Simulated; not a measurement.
# Au8Hf4In4Li4Sn2Zn2, PBEsol: a self-consistent calculation at fixed positions

Program: an electronic-structure code (development build), plane waves with its own PAW datasets. The cell is a stack of two films. It was generated, and needn't be a real material.

## Input

Lengths are in Å, energies in eV and positions fractional. Keys for the starting density, mixing and convergence are left out.

```yaml
crystal:
  lattice:
    - [4.699541, -0.094965, -0.030845]
    - [2.267528, 3.931539, 0.000823]
    - [-0.153482, 0.093345, 23.970483]
  atoms:
    - { symbol: Au, position: [0.353127, 0.654817, 0.015528] }
    - { symbol: Au, position: [0.629441, 0.011193, 0.172993] }
    - { symbol: Au, position: [0.024157, 0.307721, 0.331605] }
    - { symbol: Au, position: [0.336092, 0.674975, 0.500913] }
    - { symbol: Au, position: [0.036297, 0.27435, 0.095353] }
    - { symbol: Au, position: [0.353993, 0.66527, 0.256458] }
    - { symbol: Au, position: [0.689414, 0.971167, 0.413996] }
    - { symbol: Au, position: [0.015788, 0.330667, 0.573912] }
    - { symbol: Hf, position: [0.36232, 0.659277, 0.133953] }
    - { symbol: Hf, position: [0.693722, 0.000564, 0.297814] }
    - { symbol: Hf, position: [0.985705, 0.334834, 0.457012] }
    - { symbol: Hf, position: [0.355733, 0.659574, 0.612582] }
    - { symbol: In, position: [0.666624, 0.97271, 0.053728] }
    - { symbol: In, position: [0.037584, 0.29736, 0.218197] }
    - { symbol: In, position: [0.33871, 0.653705, 0.383308] }
    - { symbol: In, position: [0.675674, 0.993305, 0.535027] }
    - { symbol: Li, position: [0.577455, 0.002853, 0.809512] }
    - { symbol: Li, position: [0.941473, 0.335033, 0.972699] }
    - { symbol: Li, position: [0.945766, 0.256027, 0.728142] }
    - { symbol: Li, position: [0.28747, 0.607077, 0.894768] }
    - { symbol: Sn, position: [0.255012, 0.68165, 0.753054] }
    - { symbol: Sn, position: [0.606876, 0.987824, 0.935934] }
    - { symbol: Zn, position: [0.541257, 0.000592, 0.670184] }
    - { symbol: Zn, position: [0.899276, 0.315081, 0.843086] }
kpoints:
  mp_grid: { grid: [5, 5, 1], shift: [0.0, 0.0, 0.5] }
magnetization:
  spin_polarized: false
scf:
  occupations: { method: fermi_dirac }
  lower_state_search: "off"
hamiltonian:
  pseudopotentials: { kind: paw }
  xc: pbesol
basis:
  ecutwfc: 420
```

## Result

- Free energy: -207829.6534 eV per cell, -8659.5689 eV per atom (its zero depends on the PAW datasets)
- Energy extrapolated to zero smearing: -207829.5238 eV per cell
- Valence electrons: 372
- k-points at the start of the run: 13
- Spin: not polarised

Electrons near each atom are the smooth valence density's integral over a sphere (radii in Å: Au 1.40, Hf 1.40, In 1.40, Li 1.40, Sn 1.40, Zn 1.40). The spheres may overlap, only waves up to 11 Å⁻¹ are summed, and the values aren't ionic charges.

| Atom | Electrons |
|---|---|
| Au 1 | 17.90 |
| Au 2 | 18.09 |
| Au 3 | 18.07 |
| Au 4 | 18.13 |
| Au 5 | 18.02 |
| Au 6 | 18.05 |
| Au 7 | 18.11 |
| Au 8 | 18.04 |
| Hf 9 | 24.06 |
| Hf 10 | 24.01 |
| Hf 11 | 23.99 |
| Hf 12 | 23.96 |
| In 13 | 11.64 |
| In 14 | 11.68 |
| In 15 | 11.66 |
| In 16 | 11.67 |
| Li 17 | 2.64 |
| Li 18 | 2.80 |
| Li 19 | 2.82 |
| Li 20 | 2.69 |
| Sn 21 | 12.21 |
| Sn 22 | 12.27 |
| Zn 23 | 11.18 |
| Zn 24 | 10.98 |

Long-wave Fourier components of the smooth valence density, as its integral over the cell times exp(-iG·r), in electrons:

| h k l | d, Å | Re | Im |
|---|---|---|---|
| 0 0 1 | 23.968 | -41.3 | -74.5 |
| 0 0 2 | 11.984 | 20.8 | -29.6 |
| 0 0 3 | 7.989 | -8.32 | 0.13 |
| 0 0 4 | 5.992 | -8.76 | -19.6 |
| 0 0 5 | 4.794 | -6.64 | -3.15 |
| 1 0 0 | 4.118 | -23.2 | -17.9 |
| 1 0 -1 | 4.069 | -30.3 | 0.35 |
| 1 0 1 | 4.048 | -6.76 | 1.08 |
| 0 0 6 | 3.995 | -6.29 | 38.2 |
| 0 1 0 | 3.977 | 1.81 | 14.0 |
| 1 1 0 | 3.974 | 18.1 | -13.3 |
| 0 1 1 | 3.928 | 2.07 | -7.53 |
| 1 1 -1 | 3.925 | -0.98 | -0.05 |
| 0 1 -1 | 3.918 | 15.4 | 20.1 |

This state isn't known to be the ground state.
